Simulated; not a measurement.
# N5La3V2, PBE +U: a self-consistent calculation at fixed positions

Program: an electronic-structure code (development build), plane waves with its own PAW datasets. The cell is a crystal's, with a point defect. It was generated, and needn't be a real material.

## Input

Lengths are in Å, energies in eV and positions fractional. Keys for the starting density, mixing and convergence are left out.

```yaml
crystal:
  lattice:
    - [-0.019626, 3.904595, 0.017622]
    - [3.861911, -0.019626, 0.019198]
    - [1.871451, 1.896872, -10.157406]
  atoms:
    - { symbol: "N", position: [0.904913, 0.406277, 0.166231] }
    - { symbol: "N", position: [0.438218, 0.906194, 0.15055] }
    - { symbol: "N", position: [0.589126, 0.067008, 0.832332] }
    - { symbol: La, position: [0.965236, 0.961511, 0.028387] }
    - { symbol: V, position: [0.394707, 0.368227, 0.180903] }
    - { symbol: V, position: [0.575147, 0.606195, 0.802006] }
    - { symbol: "N", position: [0.362283, 0.303618, 0.38364] }
    - { symbol: "N", position: [0.701113, 0.680563, 0.609515] }
    - { symbol: La, position: [0.823801, 0.791255, 0.358705] }
    - { symbol: La, position: [0.15213, 0.159383, 0.651319] }
kpoints:
  mp_grid: { grid: [5, 5, 2], shift: [0.0, 0.5, 0.5] }
magnetization:
  spin_polarized: false
scf:
  occupations: { method: methfessel_paxton, width: 0.0174 }
  lower_state_search: "off"
hamiltonian:
  pseudopotentials: { kind: paw }
  xc: pbe
  hubbard: { projectors: atomic, sites: [{ species: V, l: d, u_eff: 3.18 }] }
total_charge: -1
basis:
  ecutwfc: 420
```

## Result

- Free energy: -26484.9326 eV per cell, -2648.4933 eV per atom (its zero depends on the PAW datasets)
- Energy extrapolated to zero smearing: -26484.9326 eV per cell
- Valence electrons: 85
- k-points at the start of the run: 25
- Spin: not polarised

Electrons near each atom are the smooth valence density's integral over a sphere (radii in Å: N 1.02, La 1.40, V 1.40). The spheres may overlap, only waves up to 11 Å⁻¹ are summed, and the values aren't ionic charges.

| Atom | Electrons |
|---|---|
| N 1 | 5.02 |
| N 2 | 5.07 |
| N 3 | 4.91 |
| La 4 | 8.62 |
| V 5 | 13.29 |
| V 6 | 12.81 |
| N 7 | 4.74 |
| N 8 | 4.80 |
| La 9 | 8.31 |
| La 10 | 8.31 |

Eigenvalues of the Hubbard occupation matrices (for one spin):

- V 5 3d: 0.37 0.44 0.51 0.56 0.60
- V 6 3d: 0.17 0.36 0.56 0.57 0.72

Long-wave Fourier components of the smooth valence density, as its integral over the cell times exp(-iG·r), in electrons:

| h k l | d, Å | Re | Im |
|---|---|---|---|
| 0 0 1 | 10.175 | 7.27 | -4.97 |
| 0 0 2 | 5.088 | -17.1 | -8.26 |
| 1 0 0 | 3.841 | -12.4 | 3.83 |
| 1 0 1 | 3.828 | -10.4 | -3.08 |
| 0 1 0 | 3.801 | -3.40 | -0.84 |
| 0 1 1 | 3.787 | -5.28 | 1.26 |
| 1 0 -1 | 3.397 | 4.18 | 3.27 |
| 0 0 3 | 3.392 | -10.1 | -7.21 |
| 1 0 2 | 3.371 | 5.54 | -4.61 |
| 0 1 -1 | 3.370 | 9.22 | -3.07 |
| 0 1 2 | 3.342 | 3.26 | 3.13 |
| 1 0 -2 | 2.830 | 19.6 | 4.43 |
| 0 1 -2 | 2.815 | 15.6 | 1.40 |
| 1 0 3 | 2.805 | 20.3 | 2.17 |

This state isn't known to be the ground state.
